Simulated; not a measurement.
# Se3Ag3Mg3, a composed functional: a self-consistent calculation at fixed positions

Program: an electronic-structure code (development build), plane waves with its own PAW datasets. The cell is a known structure type with other elements put in, then strained and with its atoms displaced. It was generated, and needn't be a real material.

## Input

Lengths are in Å, energies in eV and positions fractional. Keys for the starting density, mixing and convergence are left out.

```yaml
crystal:
  lattice:
    - [3.619054, 6.473956, 0.173805]
    - [-3.714655, 6.529151, -0.076058]
    - [0.13496, 0.030482, 3.932191]
  atoms:
    - { symbol: Se, position: [0.596405, 0.416886, 0.505185] }
    - { symbol: Se, position: [0.410088, 0.003892, 0.511132] }
    - { symbol: Se, position: [0.024854, 0.54452, 0.499397] }
    - { symbol: Ag, position: [0.348714, 0.341193, 0.004068] }
    - { symbol: Ag, position: [0.679952, 0.639676, 0.981479] }
    - { symbol: Ag, position: [0.00919, 0.021734, 0.443081] }
    - { symbol: Mg, position: [0.246265, 0.752968, 0.053394] }
    - { symbol: Mg, position: [0.705799, 0.004606, 0.955343] }
    - { symbol: Mg, position: [0.002103, 0.251337, 0.016368] }
kpoints:
  mp_grid: { grid: [3, 3, 5], shift: [0.0, 0.0, 0.0] }
magnetization:
  spin_polarized: false
scf:
  occupations: { method: fermi_dirac, width: 0.0409 }
  lower_state_search: "off"
hamiltonian:
  pseudopotentials: { kind: paw }
  xc: { exchange: { pbe: 0.66, b88: 0.34 }, correlation: pbesol }
total_charge: 1
basis:
  ecutwfc: 420
```

## Result

- Free energy: -45045.9027 eV per cell, -5005.1003 eV per atom (its zero depends on the PAW datasets)
- Energy extrapolated to zero smearing: -45045.8974 eV per cell
- Valence electrons: 134
- k-points at the start of the run: 23
- Spin: not polarised

Electrons near each atom are the smooth valence density's integral over a sphere (radii in Å: Se 1.40, Ag 1.40, Mg 1.40). The spheres may overlap, only waves up to 11 Å⁻¹ are summed, and the values aren't ionic charges.

| Atom | Electrons |
|---|---|
| Se 1 | 14.83 |
| Se 2 | 14.82 |
| Se 3 | 14.83 |
| Ag 4 | 17.98 |
| Ag 5 | 17.94 |
| Ag 6 | 18.12 |
| Mg 7 | 8.89 |
| Mg 8 | 8.73 |
| Mg 9 | 8.91 |

Long-wave Fourier components of the smooth valence density, as its integral over the cell times exp(-iG·r), in electrons:

| h k l | d, Å | Re | Im |
|---|---|---|---|
| 1 1 0 | 6.500 | -1.40 | -5.73 |
| 0 1 0 | 6.422 | -6.29 | -7.42 |
| 1 0 0 | 6.336 | -3.29 | -1.66 |
| 0 0 1 | 3.925 | 0.48 | -3.90 |
| 1 2 0 | 3.755 | 20.1 | -7.89 |
| 2 1 0 | 3.704 | 21.5 | -0.57 |
| 1 -1 0 | 3.660 | 15.4 | -7.98 |
| 1 0 1 | 3.442 | -19.4 | -4.74 |
| 0 1 -1 | 3.429 | -11.7 | 6.09 |
| 1 1 1 | 3.384 | -10.6 | -4.07 |
| 1 1 -1 | 3.336 | -7.64 | 12.9 |
| 0 1 1 | 3.274 | -11.6 | -0.13 |
| 2 2 0 | 3.250 | 11.8 | -7.61 |
| 1 0 -1 | 3.241 | -6.43 | 10.6 |

This state isn't known to be the ground state.
